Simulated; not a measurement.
# P2N, revPBE0: a self-consistent calculation at fixed positions

Program: an electronic-structure code (development build), plane waves with its own PAW datasets. The system is an isolated atom, molecule or cluster in a periodic box.

## Input

Lengths are in Å, energies in eV and positions fractional. Keys for the starting density, mixing and convergence are left out.

```yaml
crystal:
  lattice:
    - [14.273756, 0.0, 0.0]
    - [0.0, 14.273756, 0.0]
    - [0.0, 0.0, 14.273756]
  atoms:
    - { symbol: P, position: [0.5, 0.412100679, 0.445164968] }
    - { symbol: "N", position: [0.5, 0.5, 0.5] }
    - { symbol: P, position: [0.5, 0.587899321, 0.445164968] }
kpoints:
  mp_grid: { grid: [1, 1, 1], shift: [0, 0, 0] }
magnetization:
  spin_polarized: true
scf:
  occupations: { method: fermi_dirac }
hamiltonian:
  pseudopotentials: { kind: paw }
  xc: revpbe0
basis:
  ecutwfc: 420
```

## Result

- Free energy: -1896.0417 eV per cell, -632.0139 eV per atom (its zero depends on the PAW datasets)
- Energy extrapolated to zero smearing: -1896.0417 eV per cell
- Valence electrons: 15
- k-points at the start of the run: 1
- Spin: collinear
- Total spin moment of the cell: about 3.0 μB

Electrons near each atom are the smooth valence density's integral over a sphere (radii in Å: P 1.39, N 1.02). The spheres may overlap, only waves up to 11 Å⁻¹ are summed, and the values aren't ionic charges. The spin moments are the program's own, from other spheres that don't overlap.

| Atom | Electrons | Spin moment, μB |
|---|---|---|
| P 1 | 5.42 | 0.17 |
| N 2 | 5.56 | 0.08 |
| P 3 | 5.42 | 0.17 |

Long-wave Fourier components of the smooth valence density, as its integral over the cell times exp(-iG·r), in electrons:

| h k l | d, Å | Re | Im |
|---|---|---|---|
| 0 0 1 | 14.274 | -13.8 | -3.17 |
| 0 1 0 | 14.274 | -13.0 | 0.00 |
| 1 0 0 | 14.274 | -14.5 | 0.00 |
| 0 1 1 | 10.093 | 12.0 | 2.58 |
| 0 1 -1 | 10.093 | 12.0 | -2.58 |
| 1 0 1 | 10.093 | 13.4 | 3.03 |
| 1 0 -1 | 10.093 | 13.4 | -3.03 |
| 1 1 0 | 10.093 | 12.5 | 0.00 |
| 1 -1 0 | 10.093 | 12.5 | 0.00 |
| 1 1 1 | 8.241 | -11.6 | -2.46 |
| 1 1 -1 | 8.241 | -11.6 | 2.46 |
| 1 -1 1 | 8.241 | -11.6 | -2.46 |
| 1 -1 -1 | 8.241 | -11.6 | 2.46 |
| 0 0 2 | 7.137 | 11.0 | 5.12 |

This state isn't known to be the ground state.
